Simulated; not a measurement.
# Ru2Nb2, PBE: a self-consistent calculation at fixed positions

Program: an electronic-structure code (development build), plane waves with its own PAW datasets. The cell is a known structure type with other elements put in, at an estimated volume. It was generated, and needn't be a real material.

## Input

Lengths are in Å, energies in eV and positions fractional. Keys for the starting density, mixing and convergence are left out.

```yaml
crystal:
  lattice:
    - [4.036891, 0.0, 0.0]
    - [0.0, 4.036891, 0.0]
    - [0.0, 0.0, 3.872488]
  atoms:
    - { symbol: Ru, position: [0.0, 0.0, 0.0] }
    - { symbol: Nb, position: [0.0, 0.5, 0.5] }
    - { symbol: Nb, position: [0.5, 0.0, 0.5] }
    - { symbol: Ru, position: [0.5, 0.5, 0.0] }
kpoints:
  mp_grid: { grid: [5, 5, 5], shift: [0.0, 0.0, 0.0] }
magnetization:
  spin_polarized: false
scf:
  occupations: { method: fermi_dirac }
  lower_state_search: "off"
hamiltonian:
  pseudopotentials: { kind: paw }
  xc: pbe
basis:
  ecutwfc: 420
```

## Result

- Free energy: -20862.3967 eV per cell, -5215.5992 eV per atom (its zero depends on the PAW datasets)
- Energy extrapolated to zero smearing: -20862.3194 eV per cell
- Valence electrons: 58
- k-points at the start of the run: 18
- Spin: not polarised

Electrons near each atom are the smooth valence density's integral over a sphere (radii in Å: Ru 1.40, Nb 1.40). The spheres may overlap, only waves up to 11 Å⁻¹ are summed, and the values aren't ionic charges.

| Atom | Electrons |
|---|---|
| Ru 1 | 15.32 |
| Nb 2 | 11.53 |
| Nb 3 | 11.53 |
| Ru 4 | 15.32 |

Long-wave Fourier components of the smooth valence density, as its integral over the cell times exp(-iG·r), in electrons:

| h k l | d, Å | Re | Im |
|---|---|---|---|
| 0 0 1 | 3.873 | 6.19 | 0.00 |
| 1 1 0 | 2.854 | 5.66 | 0.00 |
| 1 -1 0 | 2.854 | 5.66 | 0.00 |
| 1 1 1 | 2.298 | 23.6 | 0.00 |
| 1 1 -1 | 2.298 | 23.6 | 0.00 |
| 1 -1 1 | 2.298 | 23.6 | 0.00 |
| 1 -1 -1 | 2.298 | 23.6 | 0.00 |
| 0 2 0 | 2.018 | 19.1 | 0.00 |
| 2 0 0 | 2.018 | 19.1 | 0.00 |
| 0 0 2 | 1.936 | 17.7 | 0.00 |
| 0 2 1 | 1.790 | 3.51 | 0.00 |
| 0 2 -1 | 1.790 | 3.51 | 0.00 |
| 2 0 1 | 1.790 | 3.51 | 0.00 |
| 2 0 -1 | 1.790 | 3.51 | 0.00 |

This state isn't known to be the ground state.
